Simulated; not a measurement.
# Si2Ni6B, LDA +U: a self-consistent calculation at fixed positions

Program: an electronic-structure code (development build), plane waves with its own PAW datasets. The cell is a known structure type with other elements put in, at an estimated volume. It was generated, and needn't be a real material.

## Input

Lengths are in Å, energies in eV and positions fractional. Keys for the starting density, mixing and convergence are left out.

```yaml
crystal:
  lattice:
    - [3.13500459, 5.4299851, 0.0]
    - [-3.13500459, 5.4299851, 0.0]
    - [0.0, 0.0, 3.07689063]
  atoms:
    - { symbol: Si, position: [0.3333, 0.3334, 0.5] }
    - { symbol: Si, position: [0.6667, 0.6666, 0.5] }
    - { symbol: Ni, position: [0.5996, 0.4004, 0.0] }
    - { symbol: Ni, position: [0.4004, 0.0, 0.0] }
    - { symbol: Ni, position: [0.0, 0.5996, 0.0] }
    - { symbol: Ni, position: [0.2418, 0.7582, 0.5] }
    - { symbol: Ni, position: [0.7582, 0.0, 0.5] }
    - { symbol: Ni, position: [0.0, 0.2418, 0.5] }
    - { symbol: B, position: [0.0, 0.0, 0.0] }
kpoints:
  mp_grid: { grid: [4, 4, 6], shift: [0.0, 0.0, 0.0] }
magnetization:
  spin_polarized: false
scf:
  occupations: { method: fermi_dirac, width: 0.0597 }
  lower_state_search: "off"
hamiltonian:
  pseudopotentials: { kind: paw }
  xc: lda
  hubbard:
    projectors: all-electron-ortho-atomic
    sites: [{ species: Ni, l: d, u_eff: 3.8 }]
basis:
  ecutwfc: 420
```

## Result

- Free energy: -35999.6161 eV per cell, -3999.9573 eV per atom (its zero depends on the PAW datasets)
- Energy extrapolated to zero smearing: -35999.5944 eV per cell
- Valence electrons: 119
- k-points at the start of the run: 28
- Spin: not polarised

Electrons near each atom are the smooth valence density's integral over a sphere (radii in Å: Si 1.40, Ni 1.38, B 1.15). The spheres may overlap, only waves up to 11 Å⁻¹ are summed, and the values aren't ionic charges.

| Atom | Electrons |
|---|---|
| Si 1 | 3.53 |
| Si 2 | 3.53 |
| Ni 3 | 17.79 |
| Ni 4 | 17.80 |
| Ni 5 | 17.79 |
| Ni 6 | 17.92 |
| Ni 7 | 17.92 |
| Ni 8 | 17.92 |
| B 9 | 2.62 |

Eigenvalues of the Hubbard occupation matrices (for one spin):

- Ni 3 3d: 0.84 0.89 0.91 0.92 0.95
- Ni 4 3d: 0.84 0.89 0.91 0.92 0.95
- Ni 5 3d: 0.84 0.89 0.91 0.92 0.95
- Ni 6 3d: 0.86 0.88 0.91 0.92 0.92
- Ni 7 3d: 0.86 0.88 0.91 0.92 0.92
- Ni 8 3d: 0.86 0.88 0.91 0.92 0.92

Long-wave Fourier components of the smooth valence density, as its integral over the cell times exp(-iG·r), in electrons:

| h k l | d, Å | Re | Im |
|---|---|---|---|
| 0 1 0 | 5.430 | 7.55 | 0.00 |
| 1 0 0 | 5.430 | 7.55 | 0.00 |
| 1 1 0 | 5.430 | 7.55 | 0.00 |
| 1 2 0 | 3.135 | -27.0 | -3.14 |
| 1 -1 0 | 3.135 | -27.0 | -3.14 |
| 2 1 0 | 3.135 | -27.0 | 3.14 |
| 0 0 1 | 3.077 | -0.85 | 0.00 |
| 0 2 0 | 2.715 | 8.66 | 0.00 |
| 2 0 0 | 2.715 | 8.66 | 0.00 |
| 2 2 0 | 2.715 | 8.66 | 0.00 |
| 0 1 1 | 2.677 | -20.5 | 0.00 |
| 0 1 -1 | 2.677 | -20.5 | 0.00 |
| 1 0 1 | 2.677 | -20.5 | 0.00 |
| 1 0 -1 | 2.677 | -20.5 | 0.00 |

This state isn't known to be the ground state.
